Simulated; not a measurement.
# Cl8Ca4Zn2, a composed functional: a self-consistent calculation at fixed positions

Program: an electronic-structure code (development build), plane waves with its own PAW datasets. The cell is a known structure type with other elements put in, then strained and with its atoms displaced. It was generated, and needn't be a real material.

## Input

Lengths are in Å, energies in eV and positions fractional. Keys for the starting density, mixing and convergence are left out.

```yaml
crystal:
  lattice:
    - [0.016258, 5.694054, 5.696582]
    - [5.673539, 0.001453, 5.711387]
    - [5.677093, 5.712413, -0.002101]
  atoms:
    - { symbol: Cl, position: [0.231414, 0.24714, 0.308692] }
    - { symbol: Cl, position: [0.264176, 0.755837, 0.757408] }
    - { symbol: Cl, position: [0.278724, 0.247144, 0.708718] }
    - { symbol: Cl, position: [0.748272, 0.244519, 0.780647] }
    - { symbol: Cl, position: [0.749082, 0.241585, 0.261159] }
    - { symbol: Cl, position: [0.754416, 0.769128, 0.72766] }
    - { symbol: Cl, position: [0.23776, 0.735097, 0.260493] }
    - { symbol: Cl, position: [0.716859, 0.81115, 0.245121] }
    - { symbol: Ca, position: [0.507665, 0.467477, 0.517065] }
    - { symbol: Ca, position: [0.96414, 0.519105, 0.530862] }
    - { symbol: Ca, position: [0.490989, 0.505381, 0.982975] }
    - { symbol: Ca, position: [0.51752, 0.034068, 0.459329] }
    - { symbol: Zn, position: [0.147444, 0.070321, 0.125331] }
    - { symbol: Zn, position: [0.893091, 0.843579, 0.875729] }
kpoints:
  mp_grid: { grid: [3, 3, 3], shift: [0.0, 0.5, 0.5] }
magnetization:
  spin_polarized: false
scf:
  occupations: { method: cold, width: 0.0162 }
  lower_state_search: "off"
hamiltonian:
  pseudopotentials: { kind: paw }
  xc: { exchange: r2scan, correlation: pbe }
basis:
  ecutwfc: 500
```

## Result

- Free energy: -22629.6085 eV per cell, -1616.4006 eV per atom (its zero depends on the PAW datasets)
- Energy extrapolated to zero smearing: -22629.6085 eV per cell
- Valence electrons: 120
- k-points at the start of the run: 14
- Spin: not polarised

Electrons near each atom are the smooth valence density's integral over a sphere (radii in Å: Cl 1.28, Ca 1.40, Zn 1.40). The spheres may overlap, only waves up to 11 Å⁻¹ are summed, and the values aren't ionic charges.

| Atom | Electrons |
|---|---|
| Cl 1 | 6.29 |
| Cl 2 | 6.30 |
| Cl 3 | 6.32 |
| Cl 4 | 6.29 |
| Cl 5 | 6.32 |
| Cl 6 | 6.33 |
| Cl 7 | 6.34 |
| Cl 8 | 6.31 |
| Ca 9 | 8.37 |
| Ca 10 | 8.42 |
| Ca 11 | 8.40 |
| Ca 12 | 8.62 |
| Zn 13 | 11.25 |
| Zn 14 | 11.22 |

Long-wave Fourier components of the smooth valence density, as its integral over the cell times exp(-iG·r), in electrons:

| h k l | d, Å | Re | Im |
|---|---|---|---|
| 0 0 1 | 6.581 | -4.63 | 1.27 |
| 1 1 1 | 6.578 | 7.69 | -2.96 |
| 0 1 0 | 6.576 | 2.85 | 1.63 |
| 1 0 0 | 6.553 | -3.39 | 0.70 |
| 1 1 0 | 5.705 | 1.48 | 6.20 |
| 1 0 1 | 5.702 | -0.16 | 0.82 |
| 0 1 1 | 5.667 | 0.70 | -1.00 |
| 0 1 -1 | 4.039 | 19.4 | 14.4 |
| 2 1 1 | 4.027 | -19.5 | -1.39 |
| 1 1 2 | 4.027 | -20.2 | 1.18 |
| 1 2 1 | 4.025 | -17.7 | -5.51 |
| 1 0 -1 | 4.016 | 19.4 | -2.75 |
| 1 -1 0 | 4.013 | 17.2 | -8.19 |
| 1 0 2 | 3.442 | -22.1 | -2.46 |

This state isn't known to be the ground state.
